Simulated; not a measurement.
# Ni4Ho2Si4, r2SCAN: a self-consistent calculation at fixed positions

Program: an electronic-structure code (development build), plane waves with its own PAW datasets. The cell matches entry 1537823 of the Crystallography Open Database, at 1.008 times its volume per atom.

## Input

Lengths are in Å, energies in eV and positions fractional. Keys for the starting density, mixing and convergence are left out.

```yaml
crystal:
  lattice:
    - [-1.97421093, 1.97421093, 4.77610653]
    - [3.94842186, -3.94842186, 9.55221306]
    - [1.97421093, 1.97421093, -4.77610653]
  atoms:
    - { symbol: Ni, position: [0.75, 0.125, 0.5], spin: 2.0 }
    - { symbol: Ni, position: [0.75, 0.625, 0.5], spin: -2.0 }
    - { symbol: Ni, position: [0.25, 0.375, 0.5], spin: 2.0 }
    - { symbol: Ni, position: [0.25, 0.875, 0.5], spin: -2.0 }
    - { symbol: Ho, position: [0.0, 0.0, 0.0], spin: 4.0 }
    - { symbol: Ho, position: [0.0, 0.5, 0.0], spin: -4.0 }
    - { symbol: Si, position: [0.39, 0.195, 0.0] }
    - { symbol: Si, position: [0.39, 0.695, 0.0] }
    - { symbol: Si, position: [0.61, 0.305, 0.0] }
    - { symbol: Si, position: [0.61, 0.805, 0.0] }
kpoints:
  mp_grid: { grid: [5, 3, 6], shift: [0.0, 0.0, 0.0] }
magnetization:
  spin_polarized: true
scf:
  occupations: { method: fermi_dirac, width: 0.1426 }
hamiltonian:
  pseudopotentials: { kind: paw }
  xc: r2scan
basis:
  ecutwfc: 500
```

## Result

- Free energy: -48608.9959 eV per cell, -4860.8996 eV per atom (its zero depends on the PAW datasets)
- Energy extrapolated to zero smearing: -48608.7760 eV per cell
- Valence electrons: 130
- k-points at the start of the run: 46
- Spin: collinear
- Total spin moment of the cell: about 0.0 μB

Electrons near each atom are the smooth valence density's integral over a sphere (radii in Å: Ni 1.38, Ho 1.40, Si 1.40). The spheres may overlap, only waves up to 11 Å⁻¹ are summed, and the values aren't ionic charges. The spin moments are the program's own, from other spheres that don't overlap.

| Atom | Electrons | Spin moment, μB |
|---|---|---|
| Ni 1 | 17.88 | 0.02 |
| Ni 2 | 17.88 | -0.02 |
| Ni 3 | 17.88 | -0.01 |
| Ni 4 | 17.88 | 0.01 |
| Ho 5 | 18.87 | 3.97 |
| Ho 6 | 18.87 | -3.97 |
| Si 7 | 3.90 | 0.00 |
| Si 8 | 3.90 | 0.00 |
| Si 9 | 3.90 | 0.00 |
| Si 10 | 3.90 | 0.00 |

Long-wave Fourier components of the smooth valence density, as its integral over the cell times exp(-iG·r), in electrons:

| h k l | d, Å | Re | Im |
|---|---|---|---|
| 1 2 -1 | 4.776 | -27.9 | 0.00 |
| 0 2 0 | 3.649 | 24.9 | 0.00 |
| 0 2 -1 | 3.649 | 24.9 | 0.00 |
| 1 0 0 | 3.649 | 24.9 | 0.00 |
| 1 0 -1 | 3.649 | 24.9 | 0.00 |
| 0 0 1 | 2.792 | -23.8 | 0.00 |
| 1 -2 0 | 2.792 | -23.8 | 0.00 |
| 1 4 -2 | 2.479 | 23.9 | 0.00 |
| 1 4 -1 | 2.479 | 23.9 | 0.00 |
| 2 2 -2 | 2.479 | 23.9 | 0.00 |
| 2 2 -1 | 2.479 | 23.9 | 0.00 |
| 2 0 -1 | 2.410 | 71.0 | 0.00 |
| 0 4 -1 | 2.410 | 71.0 | 0.00 |
| 1 2 0 | 2.410 | 71.0 | 0.00 |

This state isn't known to be the ground state. An open f shell has many self-consistent states, and a run often ends in a higher one.
